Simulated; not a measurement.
# TiKNa2O2, a composed functional: a self-consistent calculation at fixed positions

Program: an electronic-structure code (development build), plane waves with its own PAW datasets. The cell is a known structure type with other elements put in, at an estimated volume. It was generated, and needn't be a real material.

## Input

Lengths are in Å, energies in eV and positions fractional. Keys for the starting density, mixing and convergence are left out.

```yaml
crystal:
  lattice:
    - [0.0, 4.324493, 0.0]
    - [4.324493, 0.0, 0.0]
    - [2.162246, 2.162246, -5.442344]
  atoms:
    - { symbol: Ti, position: [0.0, 0.0, 0.0], spin: 1.0 }
    - { symbol: K, position: [0.581, 0.581, 0.838], spin: 0.0 }
    - { symbol: Na, position: [0.266, 0.766, 0.468], spin: 0.0 }
    - { symbol: Na, position: [0.766, 0.266, 0.468], spin: 0.0 }
    - { symbol: O, position: [0.833, 0.833, 0.334], spin: 0.0 }
    - { symbol: O, position: [0.159, 0.159, 0.682], spin: 0.0 }
kpoints:
  mp_grid: { grid: [5, 5, 4], shift: [0, 0, 0] }
magnetization:
  spin_polarized: true
scf:
  occupations: { method: fermi_dirac }
hamiltonian:
  pseudopotentials: { kind: paw }
  xc:
    exchange: pbe
    correlation: pbe
    exx: [{ coeff: 0.346, omega: 0.494 }, { coeff: 0.127 }]
basis:
  ecutwfc: 420
```

## Result

- Free energy: -8147.7414 eV per cell, -1357.9569 eV per atom (its zero depends on the PAW datasets)
- Energy extrapolated to zero smearing: -8147.7342 eV per cell
- Valence electrons: 51
- k-points at the start of the run: 33
- Spin: collinear
- Total spin moment of the cell: about 1.3 μB

Electrons near each atom are the smooth valence density's integral over a sphere (radii in Å: Ti 1.40, K 1.40, Na 1.40, O 0.95). The spheres may overlap, only waves up to 11 Å⁻¹ are summed, and the values aren't ionic charges. The spin moments are the program's own, from other spheres that don't overlap.

| Atom | Electrons | Spin moment, μB |
|---|---|---|
| Ti 1 | 11.90 | 0.61 |
| K 2 | 7.95 | 0.04 |
| Na 3 | 8.45 | 0.00 |
| Na 4 | 8.45 | 0.00 |
| O 5 | 5.77 | -0.03 |
| O 6 | 5.78 | -0.04 |

Long-wave Fourier components of the smooth valence density, as its integral over the cell times exp(-iG·r), in electrons:

| h k l | d, Å | Re | Im |
|---|---|---|---|
| 0 0 1 | 5.442 | -6.97 | 3.16 |
| 0 1 0 | 4.019 | 8.85 | 3.21 |
| 0 1 1 | 4.019 | 8.85 | -3.21 |
| 1 0 0 | 4.019 | 8.85 | 3.21 |
| 1 0 1 | 4.019 | 8.85 | -3.21 |
| 1 1 1 | 3.058 | 8.30 | 0.00 |
| 1 -1 0 | 3.058 | 8.30 | 0.00 |
| 0 1 2 | 2.780 | -2.07 | -4.01 |
| 0 1 -1 | 2.780 | -2.07 | 4.01 |
| 1 0 2 | 2.780 | -2.07 | -4.01 |
| 1 0 -1 | 2.780 | -2.07 | 4.01 |
| 0 0 2 | 2.721 | 11.6 | 9.66 |
| 1 1 0 | 2.666 | 17.4 | -6.58 |
| 1 1 2 | 2.666 | 17.4 | 6.58 |

This state isn't known to be the ground state.
